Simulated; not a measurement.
# Mg8Tl8, PBE: a self-consistent calculation at fixed positions

Program: an electronic-structure code (development build), plane waves with its own PAW datasets. The cell is disordered. It was generated, and needn't be a real material.

## Input

Lengths are in Å, energies in eV and positions fractional. Keys for the starting density, mixing and convergence are left out.

```yaml
crystal:
  lattice:
    - [7.1135, 0.926494, 0.064437]
    - [1.619474, 7.606313, -0.036852]
    - [-0.912071, 0.703802, 7.37214]
  atoms:
    - { symbol: Mg, position: [0.835414, 0.275223, 0.870924] }
    - { symbol: Mg, position: [0.611405, 0.844087, 0.23398] }
    - { symbol: Mg, position: [0.543376, 0.45778, 0.121398] }
    - { symbol: Mg, position: [0.888715, 0.576577, 0.045254] }
    - { symbol: Mg, position: [0.667917, 0.298915, 0.495937] }
    - { symbol: Mg, position: [0.944104, 0.921366, 0.078577] }
    - { symbol: Mg, position: [0.587022, 0.061573, 0.770874] }
    - { symbol: Mg, position: [0.97568, 0.228434, 0.258742] }
    - { symbol: Tl, position: [0.736459, 0.689998, 0.661686] }
    - { symbol: Tl, position: [0.379274, 0.674082, 0.439158] }
    - { symbol: Tl, position: [0.945889, 0.922806, 0.49205] }
    - { symbol: Tl, position: [0.294319, 0.156208, 0.028155] }
    - { symbol: Tl, position: [0.153354, 0.168148, 0.638765] }
    - { symbol: Tl, position: [0.37466, 0.809059, 0.849501] }
    - { symbol: Tl, position: [0.207544, 0.512003, 0.812657] }
    - { symbol: Tl, position: [0.046559, 0.531806, 0.428863] }
kpoints:
  mp_grid: { grid: [3, 3, 3], shift: [0.0, 0.5, 0.0] }
magnetization:
  spin_polarized: false
scf:
  occupations: { method: fermi_dirac }
  lower_state_search: "off"
hamiltonian:
  pseudopotentials: { kind: paw }
  xc: pbe
basis:
  ecutwfc: 420
```

## Result

- Free energy: -106938.9441 eV per cell, -6683.6840 eV per atom (its zero depends on the PAW datasets)
- Energy extrapolated to zero smearing: -106938.8217 eV per cell
- Valence electrons: 184
- k-points at the start of the run: 14
- Spin: not polarised

Electrons near each atom are the smooth valence density's integral over a sphere (radii in Å: Mg 1.40, Tl 1.40). The spheres may overlap, only waves up to 11 Å⁻¹ are summed, and the values aren't ionic charges.

| Atom | Electrons |
|---|---|
| Mg 1 | 9.00 |
| Mg 2 | 8.86 |
| Mg 3 | 8.87 |
| Mg 4 | 9.02 |
| Mg 5 | 8.93 |
| Mg 6 | 8.89 |
| Mg 7 | 8.95 |
| Mg 8 | 9.03 |
| Tl 9 | 11.43 |
| Tl 10 | 11.37 |
| Tl 11 | 11.41 |
| Tl 12 | 11.41 |
| Tl 13 | 11.44 |
| Tl 14 | 11.40 |
| Tl 15 | 11.39 |
| Tl 16 | 11.44 |

Long-wave Fourier components of the smooth valence density, as its integral over the cell times exp(-iG·r), in electrons:

| h k l | d, Å | Re | Im |
|---|---|---|---|
| 0 0 1 | 7.386 | -1.14 | 10.6 |
| 0 1 0 | 7.296 | -4.14 | 3.89 |
| 1 0 0 | 6.709 | 11.8 | 4.25 |
| 1 1 0 | 6.080 | -4.11 | -10.8 |
| 0 1 1 | 5.476 | 6.04 | -4.01 |
| 1 0 -1 | 5.317 | -17.6 | 3.38 |
| 0 1 -1 | 4.945 | 0.82 | -11.9 |
| 1 1 -1 | 4.768 | -8.83 | 3.10 |
| 1 0 1 | 4.676 | 1.06 | -10.0 |
| 1 1 1 | 4.623 | -11.1 | -14.0 |
| 1 -1 0 | 4.266 | 1.40 | 13.7 |
| 1 -1 -1 | 3.943 | -0.67 | 2.85 |
| 1 2 0 | 3.794 | -7.98 | -10.2 |
| 0 0 2 | 3.693 | 9.46 | -0.51 |

This state isn't known to be the ground state.
